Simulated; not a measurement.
# Hf4C4, a composed functional: a self-consistent calculation at fixed positions

Program: an electronic-structure code (development build), plane waves with its own PAW datasets. The cell is strained, with displaced atoms. It was generated, and needn't be a real material.

## Input

Lengths are in Å, energies in eV and positions fractional. Keys for the starting density, mixing and convergence are left out.

```yaml
crystal:
  lattice:
    - [-2.199985, -0.062596, 2.195868]
    - [2.167659, -4.54056, 2.288733]
    - [2.226914, 4.474623, 2.097605]
  atoms:
    - { symbol: Hf, position: [0.003602, 0.010174, 0.022084] }
    - { symbol: Hf, position: [0.980159, 0.479378, 0.479338] }
    - { symbol: Hf, position: [0.548453, 0.000601, 0.493938] }
    - { symbol: Hf, position: [0.503732, 0.506008, 0.991485] }
    - { symbol: C, position: [0.00271, 0.252166, 0.756759] }
    - { symbol: C, position: [0.997648, 0.754299, 0.269324] }
    - { symbol: C, position: [0.4678, 0.239253, 0.23028] }
    - { symbol: C, position: [0.476778, 0.74528, 0.744243] }
kpoints:
  mp_grid: { grid: [6, 4, 4], shift: [0.0, 0.5, 0.0] }
magnetization:
  spin_polarized: false
scf:
  occupations: { method: fermi_dirac }
  lower_state_search: "off"
hamiltonian:
  pseudopotentials: { kind: paw }
  xc: { exchange: { rpw86: 0.5, rpbe: 0.5 }, correlation: pbe }
basis:
  ecutwfc: 420
```

## Result

- Free energy: -64069.3725 eV per cell, -8008.6716 eV per atom (its zero depends on the PAW datasets)
- Energy extrapolated to zero smearing: -64069.3519 eV per cell
- Valence electrons: 120
- k-points at the start of the run: 48
- Spin: not polarised

Electrons near each atom are the smooth valence density's integral over a sphere (radii in Å: Hf 1.40, C 1.06). The spheres may overlap, only waves up to 11 Å⁻¹ are summed, and the values aren't ionic charges.

| Atom | Electrons |
|---|---|
| Hf 1 | 24.85 |
| Hf 2 | 24.72 |
| Hf 3 | 24.80 |
| Hf 4 | 24.70 |
| C 5 | 4.13 |
| C 6 | 4.20 |
| C 7 | 4.32 |
| C 8 | 4.01 |

Long-wave Fourier components of the smooth valence density, as its integral over the cell times exp(-iG·r), in electrons:

| h k l | d, Å | Re | Im |
|---|---|---|---|
| 0 1 0 | 5.163 | 0.35 | -3.55 |
| 0 0 1 | 5.062 | -0.01 | -5.55 |
| 0 1 -1 | 4.504 | 0.06 | 3.84 |
| 1 0 0 | 3.107 | 0.77 | 6.71 |
| 0 1 1 | 3.104 | -0.92 | -1.12 |
| 0 2 -1 | 2.726 | 0.11 | -3.34 |
| 1 1 0 | 2.687 | 0.92 | -1.55 |
| 0 1 -2 | 2.681 | 0.55 | 6.62 |
| 1 0 -1 | 2.677 | -1.30 | -2.28 |
| 1 -1 0 | 2.638 | 0.86 | 5.65 |
| 1 0 1 | 2.619 | -0.65 | -11.2 |
| 1 1 -1 | 2.606 | 53.5 | -5.26 |
| 0 2 0 | 2.581 | 53.6 | 0.48 |
| 0 0 2 | 2.531 | 52.4 | 2.57 |

This state isn't known to be the ground state.
